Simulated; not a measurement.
# Si15Na12, r2SCAN: a self-consistent calculation at fixed positions

Program: an electronic-structure code (development build), plane waves with its own PAW datasets. The cell is a crystal's, with a point defect. It was generated, and needn't be a real material.

## Input

Lengths are in Å, energies in eV and positions fractional. Keys for the starting density, mixing and convergence are left out.

```yaml
crystal:
  lattice:
    - [-6.668852, -0.010084, -2.648471]
    - [-6.694166, -0.054571, 8.008336]
    - [0.019235, 8.112309, 2.630873]
  atoms:
    - { symbol: Si, position: [0.019486, 0.807638, 0.985738] }
    - { symbol: Si, position: [0.505194, 0.309099, 0.009785] }
    - { symbol: Si, position: [0.769891, 0.405606, 0.013926] }
    - { symbol: Si, position: [0.860773, 0.799146, 0.48818] }
    - { symbol: Si, position: [0.375017, 0.318191, 0.504718] }
    - { symbol: Si, position: [0.628184, 0.708125, 0.494701] }
    - { symbol: Si, position: [0.068123, 0.217213, 0.495036] }
    - { symbol: Si, position: [0.927648, 0.368925, 0.852809] }
    - { symbol: Si, position: [0.452228, 0.88265, 0.834052] }
    - { symbol: Si, position: [0.564705, 0.093062, 0.165696] }
    - { symbol: Si, position: [0.029546, 0.620703, 0.176854] }
    - { symbol: Si, position: [0.563899, 0.593818, 0.308412] }
    - { symbol: Si, position: [0.073878, 0.079599, 0.344748] }
    - { symbol: Si, position: [0.675611, 0.162345, 0.681891] }
    - { symbol: Si, position: [0.170124, 0.671275, 0.652528] }
    - { symbol: Na, position: [0.892318, 0.114933, 0.010252] }
    - { symbol: Na, position: [0.355438, 0.62538, 0.981573] }
    - { symbol: Na, position: [0.954457, 0.527803, 0.484666] }
    - { symbol: Na, position: [0.467612, 0.002834, 0.480144] }
    - { symbol: Na, position: [0.690351, 0.830571, 0.155355] }
    - { symbol: Na, position: [0.196708, 0.31069, 0.181961] }
    - { symbol: Na, position: [0.876455, 0.639335, 0.83482] }
    - { symbol: Na, position: [0.355241, 0.146871, 0.824134] }
    - { symbol: Na, position: [0.559016, 0.450388, 0.649678] }
    - { symbol: Na, position: [0.042624, 0.951211, 0.655762] }
    - { symbol: Na, position: [0.725126, 0.235706, 0.341722] }
    - { symbol: Na, position: [0.227955, 0.763041, 0.332782] }
kpoints:
  mp_grid: { grid: [3, 2, 3], shift: [0.0, 0.0, 0.0] }
magnetization:
  spin_polarized: false
scf:
  occupations: { method: fermi_dirac, width: 0.0142 }
  lower_state_search: "off"
hamiltonian:
  pseudopotentials: { kind: paw }
  xc: r2scan
basis:
  ecutwfc: 500
```

## Result

- Free energy: -27431.9551 eV per cell, -1015.9983 eV per atom (its zero depends on the PAW datasets)
- Energy extrapolated to zero smearing: -27431.9507 eV per cell
- Valence electrons: 168
- k-points at the start of the run: 10
- Spin: not polarised

Electrons near each atom are the smooth valence density's integral over a sphere (radii in Å: Si 1.40, Na 1.40). The spheres may overlap, only waves up to 11 Å⁻¹ are summed, and the values aren't ionic charges.

| Atom | Electrons |
|---|---|
| Si 1 | 3.21 |
| Si 2 | 3.34 |
| Si 3 | 3.65 |
| Si 4 | 3.48 |
| Si 5 | 3.14 |
| Si 6 | 3.52 |
| Si 7 | 3.33 |
| Si 8 | 3.55 |
| Si 9 | 2.79 |
| Si 10 | 3.24 |
| Si 11 | 3.20 |
| Si 12 | 3.12 |
| Si 13 | 3.35 |
| Si 14 | 3.09 |
| Si 15 | 3.14 |
| Na 16 | 8.41 |
| Na 17 | 8.43 |
| Na 18 | 8.52 |
| Na 19 | 8.41 |
| Na 20 | 8.50 |
| Na 21 | 8.41 |
| Na 22 | 8.46 |
| Na 23 | 8.44 |
| Na 24 | 8.47 |
| Na 25 | 8.46 |
| Na 26 | 8.57 |
| Na 27 | 8.47 |

Long-wave Fourier components of the smooth valence density, as the integral over the cell of the density times exp(-iG·r), in electrons:

| h k l | d, Å | Re | Im |
|---|---|---|---|
| 0 1 0 | 9.508 | 0.02 | -0.23 |
| 0 0 1 | 8.123 | -5.08 | -2.91 |
| 0 1 1 | 7.276 | -2.62 | -3.92 |
| 1 1 0 | 6.675 | -0.25 | 5.15 |
| 1 0 0 | 6.671 | 2.76 | 4.26 |
| 1 0 -1 | 5.767 | 0.29 | 0.93 |
| 0 1 -1 | 5.460 | -1.21 | 0.89 |
| 1 1 -1 | 5.173 | -0.67 | 2.32 |
| 1 1 1 | 5.141 | 3.04 | 7.11 |
| 0 2 0 | 4.754 | -9.74 | -14.5 |
| 1 2 0 | 4.739 | -2.33 | -0.75 |
| 1 -1 0 | 4.734 | -4.67 | -9.59 |
| 0 2 1 | 4.728 | -5.73 | 12.5 |
| 1 -1 -1 | 4.720 | -15.6 | 7.74 |

This state isn't known to be the ground state.
